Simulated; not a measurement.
# Au6S8P2, r2SCAN: a self-consistent calculation at fixed positions

Program: an electronic-structure code (development build), plane waves with its own PAW datasets. The cell is a known structure type with other elements put in, at an estimated volume. It was generated, and needn't be a real material.

## Input

Lengths are in Å, energies in eV and positions fractional. Keys for the starting density, mixing and convergence are left out.

```yaml
crystal:
  lattice:
    - [7.650215, 0.0, 0.0]
    - [0.0, 6.86349, 0.0]
    - [0.0, 0.0, 6.507736]
  atoms:
    - { symbol: Au, position: [0.5, 0.6452, 0.3811] }
    - { symbol: Au, position: [0.0, 0.3548, 0.8811] }
    - { symbol: Au, position: [0.77154, 0.20168, 0.43117] }
    - { symbol: Au, position: [0.72846, 0.79832, 0.93117] }
    - { symbol: Au, position: [0.22846, 0.20168, 0.43117] }
    - { symbol: Au, position: [0.27154, 0.79832, 0.93117] }
    - { symbol: S, position: [0.7809, 0.8416, 0.3091] }
    - { symbol: S, position: [0.7191, 0.1584, 0.8091] }
    - { symbol: S, position: [0.2191, 0.8416, 0.3091] }
    - { symbol: S, position: [0.2809, 0.1584, 0.8091] }
    - { symbol: S, position: [0.0, 0.6922, 0.7205] }
    - { symbol: S, position: [0.5, 0.3078, 0.2205] }
    - { symbol: S, position: [0.0, 0.421, 0.2782] }
    - { symbol: S, position: [0.5, 0.579, 0.7782] }
    - { symbol: P, position: [0.0, 0.6953, 0.4049] }
    - { symbol: P, position: [0.5, 0.3047, 0.9049] }
kpoints:
  mp_grid: { grid: [3, 3, 3], shift: [0.5, 0.5, 0.5] }
magnetization:
  spin_polarized: false
scf:
  occupations: { method: fermi_dirac, width: 0.0355 }
  lower_state_search: "off"
hamiltonian:
  pseudopotentials: { kind: paw }
  xc: r2scan
basis:
  ecutwfc: 500
```

## Result

- Free energy: -87745.5726 eV per cell, -5484.0983 eV per atom (its zero depends on the PAW datasets)
- Energy extrapolated to zero smearing: -87745.5726 eV per cell
- Valence electrons: 172
- k-points at the start of the run: 8
- Spin: not polarised

Electrons near each atom are the smooth valence density's integral over a sphere (radii in Å: Au 1.40, S 1.32, P 1.39). The spheres may overlap, only waves up to 11 Å⁻¹ are summed, and the values aren't ionic charges.

| Atom | Electrons |
|---|---|
| Au 1 | 17.77 |
| Au 2 | 17.77 |
| Au 3 | 17.80 |
| Au 4 | 17.80 |
| Au 5 | 17.80 |
| Au 6 | 17.80 |
| S 7 | 5.51 |
| S 8 | 5.51 |
| S 9 | 5.51 |
| S 10 | 5.51 |
| S 11 | 5.52 |
| S 12 | 5.52 |
| S 13 | 5.53 |
| S 14 | 5.53 |
| P 15 | 5.54 |
| P 16 | 5.54 |

Long-wave Fourier components of the smooth valence density, as its integral over the cell times exp(-iG·r), in electrons:

| h k l | d, Å | Re | Im |
|---|---|---|---|
| 0 1 0 | 6.864 | -4.71 | 0.00 |
| 1 1 0 | 5.109 | 0.00 | -20.0 |
| 1 -1 0 | 5.109 | 0.00 | 20.0 |
| 1 0 1 | 4.957 | 5.54 | 11.0 |
| 1 0 -1 | 4.957 | 5.54 | -11.0 |
| 0 1 1 | 4.722 | -3.35 | 24.8 |
| 0 1 -1 | 4.722 | 3.35 | 24.8 |
| 1 1 1 | 4.019 | -12.4 | -9.56 |
| 1 1 -1 | 4.019 | -12.4 | 9.56 |
| 1 -1 1 | 4.019 | -12.4 | -9.56 |
| 1 -1 -1 | 4.019 | -12.4 | 9.56 |
| 2 0 0 | 3.825 | -20.0 | 0.00 |
| 0 2 0 | 3.432 | -58.8 | 0.00 |
| 2 1 0 | 3.341 | -45.2 | 0.00 |

This state isn't known to be the ground state.
